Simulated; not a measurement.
# Pt4Ho2, r2SCAN +U: a self-consistent calculation at fixed positions

Program: an electronic-structure code (development build), plane waves with its own PAW datasets. The cell matches entry 1537883 of the Crystallography Open Database, at 0.984 times its volume per atom.

## Input

Lengths are in Å, energies in eV and positions fractional. Keys for the starting density, mixing and convergence are left out.

```yaml
crystal:
  lattice:
    - [0.0, 3.77268945, 3.77268945]
    - [3.77268945, 0.0, 3.77268945]
    - [3.77268945, 3.77268945, 0.0]
  atoms:
    - { symbol: Pt, position: [0.625, 0.625, 0.625] }
    - { symbol: Pt, position: [0.125, 0.625, 0.625] }
    - { symbol: Pt, position: [0.625, 0.625, 0.125] }
    - { symbol: Pt, position: [0.625, 0.125, 0.625] }
    - { symbol: Ho, position: [0.0, 0.0, 0.0], spin: 4.0 }
    - { symbol: Ho, position: [0.25, 0.25, 0.25], spin: 4.0 }
kpoints:
  mp_grid: { grid: [4, 4, 4], shift: [0.0, 0.0, 0.0] }
magnetization:
  spin_polarized: true
scf:
  occupations: { method: fermi_dirac }
hamiltonian:
  pseudopotentials: { kind: paw }
  xc: r2scan
  hubbard:
    projectors: all-electron-ortho-atomic
    sites: [{ species: Ho, l: f, u_eff: 4.9 }]
basis:
  ecutwfc: 500
```

## Result

- Free energy: -72817.8684 eV per cell, -12136.3114 eV per atom (its zero depends on the PAW datasets)
- Energy extrapolated to zero smearing: -72817.8241 eV per cell
- Valence electrons: 114
- k-points at the start of the run: 36 (the crystal's symmetry wasn't imposed)
- Spin: collinear
- Total spin moment of the cell: about 8.4 μB

Electrons near each atom are the smooth valence density's integral over a sphere (radii in Å: Pt 1.40, Ho 1.40). The spheres may overlap, only waves up to 11 Å⁻¹ are summed, and the values aren't ionic charges. The spin moments are the program's own, from other spheres that don't overlap.

| Atom | Electrons | Spin moment, μB |
|---|---|---|
| Pt 1 | 17.27 | -0.03 |
| Pt 2 | 17.27 | -0.03 |
| Pt 3 | 17.27 | -0.03 |
| Pt 4 | 17.27 | -0.03 |
| Ho 5 | 18.80 | 4.12 |
| Ho 6 | 18.80 | 4.12 |

Long-wave Fourier components of the smooth valence density, as its integral over the cell times exp(-iG·r), in electrons:

| h k l | d, Å | Re | Im |
|---|---|---|---|
| 0 1 0 | 4.356 | -3.46 | 3.46 |
| 1 0 0 | 4.356 | -3.46 | 3.46 |
| 0 0 1 | 4.356 | -3.46 | 3.46 |
| 1 1 1 | 4.356 | -3.46 | -3.46 |
| 1 -1 0 | 2.668 | 24.3 | 0.00 |
| 0 1 -1 | 2.668 | 24.3 | 0.00 |
| 1 0 -1 | 2.668 | 24.3 | 0.00 |
| 1 2 1 | 2.668 | 24.3 | 0.00 |
| 2 1 1 | 2.668 | 24.3 | 0.00 |
| 1 1 2 | 2.668 | 24.3 | 0.00 |
| 0 2 1 | 2.275 | 21.7 | 21.7 |
| 1 1 -1 | 2.275 | 21.8 | -21.8 |
| 1 2 0 | 2.275 | 21.7 | 21.7 |
| 1 -1 1 | 2.275 | 21.7 | -21.7 |

This state isn't known to be the ground state. An open f shell has many self-consistent states, and a run often ends in a higher one.
